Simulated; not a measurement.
# N3Cl3Sr6, PBE: a self-consistent calculation at fixed positions

Program: an electronic-structure code (development build), plane waves with its own PAW datasets. The cell is a slab in vacuum. It was generated, and needn't be a real material.

## Input

Lengths are in Å, energies in eV and positions fractional. Keys for the starting density, mixing and convergence are left out.

```yaml
crystal:
  lattice:
    - [6.756969, 0.0, 0.0]
    - [1.226706, -7.247593, 0.0]
    - [0.0, 0.0, 22.55597352]
  atoms:
    - { symbol: "N", position: [0.066138, 0.442741, 0.45013467] }
    - { symbol: "N", position: [0.595441, 0.380267, 0.53449494] }
    - { symbol: "N", position: [0.133973, 0.321057, 0.6194891] }
    - { symbol: Cl, position: [0.81245, 0.970636, 0.40595668] }
    - { symbol: Cl, position: [0.326695, 0.915, 0.49106744] }
    - { symbol: Cl, position: [0.856733, 0.855554, 0.57686236] }
    - { symbol: Sr, position: [0.189433, 0.688428, 0.3805109] }
    - { symbol: Sr, position: [0.712707, 0.633559, 0.46498776] }
    - { symbol: Sr, position: [0.235482, 0.565694, 0.55043557] }
    - { symbol: Sr, position: [0.438209, 0.258534, 0.4349787] }
    - { symbol: Sr, position: [0.957418, 0.203613, 0.52096258] }
    - { symbol: Sr, position: [0.485265, 0.133932, 0.60573696] }
kpoints:
  mp_grid: { grid: [3, 3, 1], shift: [0.0, 0.0, 0.0] }
magnetization:
  spin_polarized: false
scf:
  occupations: { method: fermi_dirac }
hamiltonian:
  pseudopotentials: { kind: paw }
  xc: pbe
basis:
  ecutwfc: 420
efield:
  axis: 3
  dipole_correction: true
```

## Result

- Free energy: -25665.5964 eV per cell, -2138.7997 eV per atom (its zero depends on the PAW datasets)
- Energy extrapolated to zero smearing: -25665.4075 eV per cell
- Valence electrons: 96
- k-points at the start of the run: 5
- Spin: not polarised

Electrons near each atom are the smooth valence density's integral over a sphere (radii in Å: N 1.02, Cl 1.28, Sr 1.40). The spheres may overlap, only waves up to 11 Å⁻¹ are summed, and the values aren't ionic charges.

| Atom | Electrons |
|---|---|
| N 1 | 4.59 |
| N 2 | 4.59 |
| N 3 | 4.44 |
| Cl 4 | 6.22 |
| Cl 5 | 6.25 |
| Cl 6 | 6.22 |
| Sr 7 | 8.00 |
| Sr 8 | 8.07 |
| Sr 9 | 8.10 |
| Sr 10 | 8.06 |
| Sr 11 | 8.09 |
| Sr 12 | 8.04 |

Long-wave Fourier components of the smooth valence density, as the integral over the cell of the density times exp(-iG·r), in electrons:

| h k l | d, Å | Re | Im |
|---|---|---|---|
| 0 0 1 | 22.556 | -84.6 | -0.35 |
| 0 0 2 | 11.278 | 56.1 | 0.29 |
| 0 0 3 | 7.519 | -23.2 | -0.04 |
| 0 1 0 | 7.248 | -4.22 | -5.83 |
| 0 1 1 | 6.900 | 13.2 | 7.42 |
| 0 1 -1 | 6.900 | -4.26 | 3.45 |
| 1 0 0 | 6.662 | 1.50 | -6.91 |
| 1 0 1 | 6.389 | -0.85 | 3.34 |
| 1 0 -1 | 6.389 | -1.19 | 6.25 |
| 0 1 2 | 6.097 | -17.2 | -7.23 |
| 0 1 -2 | 6.097 | 6.75 | -1.38 |
| 1 0 2 | 5.736 | -0.73 | 1.65 |
| 1 0 -2 | 5.736 | 0.65 | -1.56 |
| 0 0 4 | 5.639 | -1.55 | 0.07 |

This state isn't known to be the ground state.
